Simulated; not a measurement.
# H8Li2N2, r2SCAN: a self-consistent calculation at fixed positions

Program: an electronic-structure code (development build), plane waves with its own PAW datasets. The cell is a known structure type with other elements put in, at an estimated volume. It was generated, and needn't be a real material.

## Input

Lengths are in Å, energies in eV and positions fractional. Keys for the starting density, mixing and convergence are left out.

```yaml
crystal:
  lattice:
    - [2.225589, 3.854833, 0.0]
    - [-2.225589, 3.854833, 0.0]
    - [0.0, 0.0, 7.183314]
  atoms:
    - { symbol: H, position: [0.457536, 0.084928, 0.428051] }
    - { symbol: H, position: [0.915072, 0.542464, 0.928051] }
    - { symbol: H, position: [0.457587, 0.457571, 0.428071] }
    - { symbol: H, position: [0.542429, 0.915158, 0.928071] }
    - { symbol: H, position: [0.084842, 0.457571, 0.428071] }
    - { symbol: H, position: [0.542429, 0.542413, 0.928071] }
    - { symbol: H, position: [0.3333, 0.3334, 0.217] }
    - { symbol: H, position: [0.6666, 0.6667, 0.717] }
    - { symbol: Li, position: [0.3333, 0.3334, 0.0] }
    - { symbol: Li, position: [0.6666, 0.6667, 0.5] }
    - { symbol: "N", position: [0.3333, 0.3334, 0.3781] }
    - { symbol: "N", position: [0.6666, 0.6667, 0.8781] }
kpoints:
  mp_grid: { grid: [5, 5, 3], shift: [0.0, 0.0, 0.5] }
magnetization:
  spin_polarized: false
scf:
  occupations: { method: fermi_dirac, width: 0.1307 }
  lower_state_search: "off"
hamiltonian:
  pseudopotentials: { kind: paw }
  xc: r2scan
basis:
  ecutwfc: 500
```

## Result

- Free energy: -1300.3277 eV per cell, -108.3606 eV per atom (its zero depends on the PAW datasets)
- Energy extrapolated to zero smearing: -1300.2980 eV per cell
- Valence electrons: 24
- k-points at the start of the run: 24
- Spin: not polarised

Electrons near each atom are the smooth valence density's integral over a sphere (radii in Å: H 0.66, Li 1.40, N 1.02). The spheres may overlap, only waves up to 11 Å⁻¹ are summed, and the values aren't ionic charges.

| Atom | Electrons |
|---|---|
| H 1 | 0.96 |
| H 2 | 0.96 |
| H 3 | 0.96 |
| H 4 | 0.96 |
| H 5 | 0.96 |
| H 6 | 0.96 |
| H 7 | 0.78 |
| H 8 | 0.78 |
| Li 9 | 3.00 |
| Li 10 | 3.00 |
| N 11 | 5.53 |
| N 12 | 5.53 |

Long-wave Fourier components of the smooth valence density, as its integral over the cell times exp(-iG·r), in electrons:

| h k l | d, Å | Re | Im |
|---|---|---|---|
| 0 1 0 | 3.855 | -7.99 | 0.00 |
| 1 0 0 | 3.855 | -7.99 | 0.00 |
| 1 1 0 | 3.855 | -7.99 | 0.00 |
| 0 0 2 | 3.592 | 5.44 | 9.59 |
| 0 1 1 | 3.397 | -6.06 | 2.15 |
| 0 1 -1 | 3.397 | 6.06 | 2.14 |
| 1 0 1 | 3.397 | -6.06 | 2.14 |
| 1 0 -1 | 3.397 | 6.06 | 2.15 |
| 1 1 1 | 3.397 | 6.07 | -2.15 |
| 1 1 -1 | 3.397 | -6.07 | -2.15 |
| 0 1 2 | 2.628 | -1.99 | -3.63 |
| 0 1 -2 | 2.628 | -1.99 | 3.63 |
| 1 0 2 | 2.628 | -1.99 | -3.63 |
| 1 0 -2 | 2.628 | -1.99 | 3.63 |

This state isn't known to be the ground state.
